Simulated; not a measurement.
# HfF3, r2SCAN: a self-consistent calculation at fixed positions

Program: an electronic-structure code (development build), plane waves with its own PAW datasets. The system is an isolated atom, molecule or cluster in a periodic box.

## Input

Lengths are in Å, energies in eV and positions fractional. Keys for the starting density, mixing and convergence are left out.

```yaml
crystal:
  lattice:
    - [11.185086, 0.0, 0.0]
    - [0.0, 9.969779, 0.0]
    - [0.0, 0.0, 11.471673]
  atoms:
    - { symbol: Hf, position: [0.482670164, 0.547234465, 0.522301713] }
    - { symbol: F, position: [0.362407165, 0.406584245, 0.619867429] }
    - { symbol: F, position: [0.552336552, 0.454950443, 0.35335345] }
    - { symbol: F, position: [0.637592835, 0.593415755, 0.64664655] }
kpoints:
  mp_grid: { grid: [1, 1, 1], shift: [0.0, 0.0, 0.0] }
magnetization:
  spin_polarized: false
scf:
  occupations: { method: fermi_dirac }
  lower_state_search: "off"
hamiltonian:
  pseudopotentials: { kind: paw }
  xc: r2scan
total_charge: -1
basis:
  ecutwfc: 500
```

## Result

- Free energy: -18164.4830 eV per cell, -4541.1207 eV per atom (its zero depends on the PAW datasets)
- Energy extrapolated to zero smearing: -18164.4804 eV per cell
- Valence electrons: 48
- k-points at the start of the run: 1
- Spin: not polarised

Electrons near each atom are the smooth valence density's integral over a sphere (radii in Å: Hf 1.40, F 0.96). The spheres may overlap, only waves up to 11 Å⁻¹ are summed, and the values aren't ionic charges.

| Atom | Electrons |
|---|---|
| Hf 1 | 23.43 |
| F 2 | 6.65 |
| F 3 | 6.64 |
| F 4 | 6.64 |

Long-wave Fourier components of the smooth valence density, as its integral over the cell times exp(-iG·r), in electrons:

| h k l | d, Å | Re | Im |
|---|---|---|---|
| 0 0 1 | 11.472 | -38.6 | 8.36 |
| 1 0 0 | 11.185 | -40.8 | -0.49 |
| 0 1 0 | 9.970 | -42.1 | 5.35 |
| 1 0 1 | 8.008 | 35.2 | -2.70 |
| 1 0 -1 | 8.008 | 32.1 | 6.71 |
| 0 1 1 | 7.525 | 31.2 | -11.8 |
| 0 1 -1 | 7.525 | 37.1 | 1.06 |
| 1 1 0 | 7.442 | 31.9 | -4.86 |
| 1 -1 0 | 7.442 | 40.6 | 5.37 |
| 1 1 1 | 6.244 | -26.4 | 2.43 |
| 1 1 -1 | 6.244 | -28.6 | 4.92 |
| 1 -1 1 | 6.244 | -36.8 | 1.36 |
| 1 -1 -1 | 6.244 | -28.6 | -15.2 |
| 0 0 2 | 5.736 | 18.4 | -13.0 |

This state isn't known to be the ground state.
